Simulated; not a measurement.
# SnTl2As2S6, r2SCAN with spin-orbit coupling: a self-consistent calculation at fixed positions

Program: an electronic-structure code (development build), plane waves with its own PAW datasets. The cell matches entry 9012866 of the Crystallography Open Database, at 1.031 times its volume per atom.

## Input

Lengths are in Å, energies in eV and positions fractional. Keys for the starting density, mixing and convergence are left out.

```yaml
crystal:
  lattice:
    - [6.748427, 0.0, 0.0]
    - [-3.374214, 5.84431, 0.0]
    - [0.0, 0.0, 7.237385]
  atoms:
    - { symbol: Sn, position: [0.0, 0.0, 0.0] }
    - { symbol: Tl, position: [0.33333, 0.66667, 0.3823] }
    - { symbol: Tl, position: [0.66667, 0.33333, 0.6177] }
    - { symbol: As, position: [0.33333, 0.66667, 0.9266] }
    - { symbol: As, position: [0.66667, 0.33333, 0.0734] }
    - { symbol: S, position: [0.2051, 0.3346, 0.7684] }
    - { symbol: S, position: [0.6654, 0.8705, 0.7684] }
    - { symbol: S, position: [0.1295, 0.7949, 0.7684] }
    - { symbol: S, position: [0.7949, 0.6654, 0.2316] }
    - { symbol: S, position: [0.3346, 0.1295, 0.2316] }
    - { symbol: S, position: [0.8705, 0.2051, 0.2316] }
kpoints:
  mp_grid: { grid: [3, 3, 3], shift: [0.0, 0.0, 0.0] }
magnetization:
  noncollinear: true
  spin_orbit: true
scf:
  occupations: { method: cold, width: 0.0525 }
hamiltonian:
  pseudopotentials: { kind: paw_fr }
  xc: r2scan
basis:
  ecutwfc: 500
```

## Result

- Free energy: -44040.0069 eV per cell, -4003.6370 eV per atom (its zero depends on the PAW datasets)
- Energy extrapolated to zero smearing: -44040.0069 eV per cell
- Valence electrons: 106
- k-points at the start of the run: 8
- Spin: spinor wavefunctions, with every site's spin moment under 0.01 μB

Electrons near each atom are the smooth valence density's integral over a sphere (radii in Å: Sn 1.40, Tl 1.40, As 1.40, S 1.32). The spheres may overlap, only waves up to 11 Å⁻¹ are summed, and the values aren't ionic charges.

| Atom | Electrons |
|---|---|
| Sn 1 | 12.16 |
| Tl 2 | 11.13 |
| Tl 3 | 11.13 |
| As 4 | 14.14 |
| As 5 | 14.14 |
| S 6 | 5.32 |
| S 7 | 5.32 |
| S 8 | 5.32 |
| S 9 | 5.32 |
| S 10 | 5.32 |
| S 11 | 5.32 |

Long-wave Fourier components of the smooth valence density, as its integral over the cell times exp(-iG·r), in electrons:

| h k l | d, Å | Re | Im |
|---|---|---|---|
| 0 0 1 | 7.237 | 23.7 | 0.00 |
| 0 1 0 | 5.844 | -7.71 | 0.00 |
| 1 0 0 | 5.844 | -7.71 | 0.00 |
| 1 -1 0 | 5.844 | -7.71 | 0.00 |
| 0 1 1 | 4.547 | 2.02 | 0.00 |
| 0 1 -1 | 4.547 | 12.2 | 0.00 |
| 1 0 1 | 4.547 | 12.2 | 0.00 |
| 1 0 -1 | 4.547 | 2.02 | 0.00 |
| 1 -1 1 | 4.547 | 2.02 | 0.00 |
| 1 -1 -1 | 4.547 | 12.2 | 0.00 |
| 0 0 2 | 3.619 | 4.17 | 0.00 |
| 1 1 0 | 3.374 | 38.8 | 0.00 |
| 1 -2 0 | 3.374 | 38.8 | 0.00 |
| 2 -1 0 | 3.374 | 38.8 | 0.00 |

This state isn't known to be the ground state.
